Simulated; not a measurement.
# Cd3Nb, PBE: a self-consistent calculation at fixed positions

Program: an electronic-structure code (development build), plane waves with its own PAW datasets. The cell is strained, with displaced atoms. It was generated, and needn't be a real material.

## Input

Lengths are in Å, energies in eV and positions fractional. Keys for the starting density, mixing and convergence are left out.

```yaml
crystal:
  lattice:
    - [4.412996, 0.07284, -0.030521]
    - [0.07284, 4.393, -0.115023]
    - [-0.030521, -0.115023, 4.189294]
  atoms:
    - { symbol: Cd, position: [0.033142, 0.467097, 0.564052] }
    - { symbol: Cd, position: [0.475513, 0.051511, 0.49763] }
    - { symbol: Cd, position: [0.425602, 0.528976, 0.00071] }
    - { symbol: Nb, position: [0.978254, 0.953529, 0.980336] }
kpoints:
  mp_grid: { grid: [4, 4, 4], shift: [0.0, 0.5, 0.0] }
magnetization:
  spin_polarized: false
scf:
  occupations: { method: fermi_dirac }
  lower_state_search: "off"
hamiltonian:
  pseudopotentials: { kind: paw }
  xc: pbe
basis:
  ecutwfc: 420
```

## Result

- Free energy: -29313.7718 eV per cell, -7328.4430 eV per atom (its zero depends on the PAW datasets)
- Energy extrapolated to zero smearing: -29313.7379 eV per cell
- Valence electrons: 73
- k-points at the start of the run: 32
- Spin: not polarised

Electrons near each atom are the smooth valence density's integral over a sphere (radii in Å: Cd 1.40, Nb 1.40). The spheres may overlap, only waves up to 11 Å⁻¹ are summed, and the values aren't ionic charges.

| Atom | Electrons |
|---|---|
| Cd 1 | 19.02 |
| Cd 2 | 18.89 |
| Cd 3 | 18.97 |
| Nb 4 | 11.16 |

Long-wave Fourier components of the smooth valence density, as its integral over the cell times exp(-iG·r), in electrons:

| h k l | d, Å | Re | Im |
|---|---|---|---|
| 1 0 0 | 4.411 | -5.46 | -12.0 |
| 0 1 0 | 4.386 | -7.59 | -2.87 |
| 0 0 1 | 4.185 | -5.77 | 7.11 |
| 1 1 0 | 3.162 | -7.83 | 9.26 |
| 0 1 -1 | 3.112 | -8.39 | 16.1 |
| 1 -1 0 | 3.061 | -7.00 | 6.38 |
| 1 0 -1 | 3.055 | -5.19 | -6.89 |
| 1 0 1 | 3.017 | -3.33 | 5.71 |
| 0 1 1 | 2.950 | -6.76 | 6.59 |
| 1 1 -1 | 2.583 | 39.7 | 7.56 |
| 1 -1 1 | 2.504 | 32.9 | 3.84 |
| 1 1 1 | 2.467 | 37.4 | -0.38 |
| 1 -1 -1 | 2.438 | 35.5 | 10.5 |
| 2 0 0 | 2.205 | 29.6 | 8.41 |

This state isn't known to be the ground state.
